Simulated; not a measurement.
# Si4Zn2Ge2Se8, PBE: a self-consistent calculation at fixed positions

Program: an electronic-structure code (development build), plane waves with its own PAW datasets. The cell is a known structure type with other elements put in, at an estimated volume. It was generated, and needn't be a real material.

## Input

Lengths are in Å, energies in eV and positions fractional. Keys for the starting density, mixing and convergence are left out.

```yaml
crystal:
  lattice:
    - [6.575972, 0.0, 0.0]
    - [0.0, 6.88452, 0.0]
    - [-0.009094, 0.0, 8.273489]
  atoms:
    - { symbol: Si, position: [0.05, 0.84, 0.89] }
    - { symbol: Si, position: [0.55, 0.16, 0.39] }
    - { symbol: Si, position: [0.54, 0.689, 0.114] }
    - { symbol: Si, position: [0.04, 0.311, 0.614] }
    - { symbol: Zn, position: [0.5253, 0.67983, 0.64247] }
    - { symbol: Zn, position: [0.0253, 0.32017, 0.14247] }
    - { symbol: Ge, position: [0.02507, 0.82275, 0.38942] }
    - { symbol: Ge, position: [0.52507, 0.17725, 0.88942] }
    - { symbol: Se, position: [0.64052, 0.34149, 0.65309] }
    - { symbol: Se, position: [0.14052, 0.65851, 0.15309] }
    - { symbol: Se, position: [0.64566, 0.85216, 0.88273] }
    - { symbol: Se, position: [0.14566, 0.14784, 0.38273] }
    - { symbol: Se, position: [0.66495, 0.81335, 0.39573] }
    - { symbol: Se, position: [0.16495, 0.18665, 0.89573] }
    - { symbol: Se, position: [0.15131, 0.6802, 0.62928] }
    - { symbol: Se, position: [0.65131, 0.3198, 0.12928] }
kpoints:
  mp_grid: { grid: [3, 3, 2], shift: [0.5, 0.5, 0.5] }
magnetization:
  spin_polarized: false
scf:
  occupations: { method: fermi_dirac, width: 0.0478 }
  lower_state_search: "off"
hamiltonian:
  pseudopotentials: { kind: paw }
  xc: pbe
total_charge: 2
basis:
  ecutwfc: 420
```

## Result

- Free energy: -61536.0782 eV per cell, -3846.0049 eV per atom (its zero depends on the PAW datasets)
- Energy extrapolated to zero smearing: -61536.0484 eV per cell
- Valence electrons: 194
- k-points at the start of the run: 6
- Spin: not polarised

Electrons near each atom are the smooth valence density's integral over a sphere (radii in Å: Si 1.40, Zn 1.40, Ge 1.40, Se 1.40). The spheres may overlap, only waves up to 11 Å⁻¹ are summed, and the values aren't ionic charges.

| Atom | Electrons |
|---|---|
| Si 1 | 2.99 |
| Si 2 | 2.99 |
| Si 3 | 3.02 |
| Si 4 | 3.02 |
| Zn 5 | 11.26 |
| Zn 6 | 11.26 |
| Ge 7 | 13.08 |
| Ge 8 | 13.08 |
| Se 9 | 15.04 |
| Se 10 | 15.04 |
| Se 11 | 15.15 |
| Se 12 | 15.15 |
| Se 13 | 15.08 |
| Se 14 | 15.08 |
| Se 15 | 15.05 |
| Se 16 | 15.05 |

Long-wave Fourier components of the smooth valence density, as its integral over the cell times exp(-iG·r), in electrons:

| h k l | d, Å | Re | Im |
|---|---|---|---|
| 0 1 0 | 6.885 | 3.29 | 0.00 |
| 0 1 1 | 5.292 | 1.02 | -29.3 |
| 0 1 -1 | 5.292 | -1.02 | -29.3 |
| 1 0 -1 | 5.151 | -3.06 | 31.5 |
| 1 0 1 | 5.145 | -12.2 | -29.1 |
| 1 1 0 | 4.755 | -0.55 | 4.98 |
| 1 -1 0 | 4.755 | 0.55 | -4.98 |
| 0 0 2 | 4.137 | -0.12 | 3.57 |
| 1 1 -1 | 4.124 | -13.3 | 3.57 |
| 1 -1 -1 | 4.124 | -13.3 | 3.57 |
| 1 1 1 | 4.121 | -14.0 | 3.43 |
| 1 -1 1 | 4.121 | -14.0 | 3.43 |
| 0 1 2 | 3.546 | 12.4 | 64.8 |
| 0 1 -2 | 3.546 | 12.4 | -64.8 |

This state isn't known to be the ground state.
